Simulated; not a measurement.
# OBrH, LC-ωPBE: a self-consistent calculation at fixed positions

Program: an electronic-structure code (development build), plane waves with its own PAW datasets. The system is an isolated atom, molecule or cluster in a periodic box.

## Input

Lengths are in Å, energies in eV and positions fractional. Keys for the starting density, mixing and convergence are left out.

```yaml
crystal:
  lattice:
    - [10.607047, 0.0, 0.0]
    - [0.0, 10.904947, 0.0]
    - [0.0, 0.0, 12.065605]
  atoms:
    - { symbol: O, position: [0.531266985, 0.455928233, 0.483991131] }
    - { symbol: Br, position: [0.468733015, 0.544071767, 0.587930048] }
    - { symbol: H, position: [0.530528108, 0.508059984, 0.412069952] }
kpoints:
  mp_grid: { grid: [1, 1, 1], shift: [0, 0, 0] }
magnetization:
  spin_polarized: false
scf:
  occupations: { method: gaussian, width: 0.0794 }
hamiltonian:
  pseudopotentials: { kind: paw }
  xc: lc_wpbe
basis:
  ecutwfc: 420
```

## Result

- Free energy: -3366.1912 eV per cell, -1122.0637 eV per atom (its zero depends on the PAW datasets)
- Valence electrons: 14
- k-points at the start of the run: 1
- Spin: not polarised

Electrons near each atom are the smooth valence density's integral over a sphere (radii in Å: O 0.95, Br 1.40, H 0.66). The spheres may overlap, only waves up to 11 Å⁻¹ are summed, and the values aren't ionic charges.

| Atom | Electrons |
|---|---|
| O 1 | 5.85 |
| Br 2 | 6.54 |
| H 3 | 0.88 |

Long-wave Fourier components of the smooth valence density, as its integral over the cell times exp(-iG·r), in electrons:

| h k l | d, Å | Re | Im |
|---|---|---|---|
| 0 0 1 | 12.066 | -12.4 | 2.48 |
| 0 1 0 | 10.905 | -12.8 | 0.11 |
| 1 0 0 | 10.607 | -13.0 | 0.07 |
| 0 1 1 | 8.090 | 10.3 | -2.02 |
| 0 1 -1 | 8.090 | 12.4 | 2.35 |
| 1 0 1 | 7.966 | 12.3 | -2.46 |
| 1 0 -1 | 7.966 | 10.7 | 1.97 |
| 1 1 0 | 7.604 | 12.5 | -0.15 |
| 1 -1 0 | 7.604 | 11.3 | -0.07 |
| 1 1 1 | 6.433 | -10.9 | 2.10 |
| 1 1 -1 | 6.433 | -11.3 | -1.99 |
| 1 -1 1 | 6.433 | -11.6 | 2.34 |
| 1 -1 -1 | 6.433 | -8.31 | -1.37 |
| 0 0 2 | 6.033 | 8.49 | -3.25 |

This state isn't known to be the ground state.
